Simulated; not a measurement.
# PtGeHf, a composed functional: a self-consistent calculation at fixed positions

Program: an electronic-structure code (development build), plane waves with its own PAW datasets. The cell is a known structure type with other elements put in, at an estimated volume. It was generated, and needn't be a real material.

## Input

Lengths are in Å, energies in eV and positions fractional. Keys for the starting density, mixing and convergence are left out.

```yaml
crystal:
  lattice:
    - [0.0, 3.041502, 3.041502]
    - [3.041502, 0.0, 3.041502]
    - [3.041502, 3.041502, 0.0]
  atoms:
    - { symbol: Pt, position: [0.5, 0.5, 0.5] }
    - { symbol: Ge, position: [0.0, 0.0, 0.0] }
    - { symbol: Hf, position: [0.25, 0.25, 0.25] }
kpoints:
  mp_grid: { grid: [3, 3, 3], shift: [0, 0, 0] }
magnetization:
  spin_polarized: false
scf:
  occupations: { method: fermi_dirac }
hamiltonian:
  pseudopotentials: { kind: paw }
  xc: { preset: r2scan0, exx: 0.334 }
basis:
  ecutwfc: 500
```

## Result

The hybrid ran on the mesh above. Its free energy and density were then corrected to a 5×5×5 mesh, by adding the change that an r2SCAN run showed between the two meshes.

- Free energy: -32561.7976 eV per cell, -10853.9325 eV per atom (its zero depends on the PAW datasets)
- Valence electrons: 58
- k-points at the start of the run: 4
- Spin: not polarised

Electrons near each atom are the smooth valence density's integral over a sphere (radii in Å: Pt 1.40, Ge 1.40, Hf 1.40). The spheres may overlap, only waves up to 11 Å⁻¹ are summed, and the values aren't ionic charges.

| Atom | Electrons |
|---|---|
| Pt 1 | 17.23 |
| Ge 2 | 13.14 |
| Hf 3 | 24.30 |

Long-wave Fourier components of the smooth valence density, as the integral over the cell of the density times exp(-iG·r), in electrons:

| h k l | d, Å | Re | Im |
|---|---|---|---|
| 0 0 1 | 3.512 | -1.88 | -19.0 |
| 0 1 0 | 3.512 | -1.88 | -19.0 |
| 1 0 0 | 3.512 | -1.88 | -19.0 |
| 1 1 1 | 3.512 | -1.88 | 19.0 |
| 0 1 1 | 3.042 | 3.26 | 0.00 |
| 1 0 1 | 3.042 | 3.26 | 0.00 |
| 1 1 0 | 3.042 | 3.26 | 0.00 |
| 0 1 -1 | 2.151 | 28.0 | 0.00 |
| 1 0 -1 | 2.151 | 28.0 | 0.00 |
| 1 1 2 | 2.151 | 28.0 | 0.00 |
| 1 2 1 | 2.151 | 28.0 | 0.00 |
| 1 -1 0 | 2.151 | 28.0 | 0.00 |
| 2 1 1 | 2.151 | 28.0 | 0.00 |
| 0 1 2 | 1.834 | 1.39 | 10.8 |

This state isn't known to be the ground state.
